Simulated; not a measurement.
# O4Bi2Ag4, a composed functional: a self-consistent calculation at fixed positions

Program: an electronic-structure code (development build), plane waves with its own PAW datasets. The cell is a known structure type with other elements put in, at an estimated volume. It was generated, and needn't be a real material.

## Input

Lengths are in Å, energies in eV and positions fractional. Keys for the starting density, mixing and convergence are left out.

```yaml
crystal:
  lattice:
    - [2.840924, 4.35931, 3.275723]
    - [6.087709, 0.0, 0.0]
    - [-2.840924, 4.35931, -3.275723]
  atoms:
    - { symbol: O, position: [0.6207, 0.865, 0.7447] }
    - { symbol: O, position: [0.2447, 0.635, 0.1207] }
    - { symbol: O, position: [0.3793, 0.135, 0.2553] }
    - { symbol: O, position: [0.7553, 0.365, 0.8793] }
    - { symbol: Bi, position: [0.37882, 0.75, 0.87882] }
    - { symbol: Bi, position: [0.62118, 0.25, 0.12118] }
    - { symbol: Ag, position: [0.5, 0.0, 0.5] }
    - { symbol: Ag, position: [0.0, 0.5, 0.0] }
    - { symbol: Ag, position: [0.0, 0.5, 0.5] }
    - { symbol: Ag, position: [0.0, 0.0, 0.5] }
kpoints:
  mp_grid: { grid: [4, 4, 4], shift: [0.5, 0.5, 0.5] }
magnetization:
  spin_polarized: false
scf:
  occupations: { method: fermi_dirac }
  lower_state_search: "off"
hamiltonian:
  pseudopotentials: { kind: paw }
  xc: { exchange: b88, correlation: lyp }
total_charge: 1
basis:
  ecutwfc: 420
```

## Result

- Free energy: -57557.2016 eV per cell, -5755.7202 eV per atom (its zero depends on the PAW datasets)
- Energy extrapolated to zero smearing: -57557.1533 eV per cell
- Valence electrons: 129
- k-points at the start of the run: 20
- Spin: not polarised

Electrons near each atom are the smooth valence density's integral over a sphere (radii in Å: O 0.95, Bi 1.40, Ag 1.40). The spheres may overlap, only waves up to 11 Å⁻¹ are summed, and the values aren't ionic charges.

| Atom | Electrons |
|---|---|
| O 1 | 5.64 |
| O 2 | 5.64 |
| O 3 | 5.64 |
| O 4 | 5.64 |
| Bi 5 | 12.64 |
| Bi 6 | 12.64 |
| Ag 7 | 18.19 |
| Ag 8 | 18.19 |
| Ag 9 | 17.98 |
| Ag 10 | 17.98 |

Long-wave Fourier components of the smooth valence density, as its integral over the cell times exp(-iG·r), in electrons:

| h k l | d, Å | Re | Im |
|---|---|---|---|
| 0 0 1 | 5.238 | -8.33 | 0.00 |
| 1 0 0 | 5.238 | 8.33 | 0.00 |
| 1 1 0 | 4.985 | -19.5 | 0.00 |
| 0 1 -1 | 4.985 | -19.5 | 0.00 |
| 1 0 1 | 4.359 | -14.9 | 0.00 |
| 1 0 -1 | 3.276 | -3.82 | 0.00 |
| 1 1 1 | 3.164 | 26.8 | 0.00 |
| 1 -1 1 | 3.164 | -26.8 | 0.00 |
| 0 1 -2 | 3.070 | 2.66 | 0.00 |
| 2 1 0 | 3.070 | -2.66 | 0.00 |
| 1 2 -1 | 3.038 | 1.76 | 0.00 |
| 0 1 1 | 2.804 | -40.3 | 0.00 |
| 1 -1 0 | 2.804 | -40.3 | 0.00 |
| 0 2 -1 | 2.686 | -20.1 | 0.00 |

This state isn't known to be the ground state.
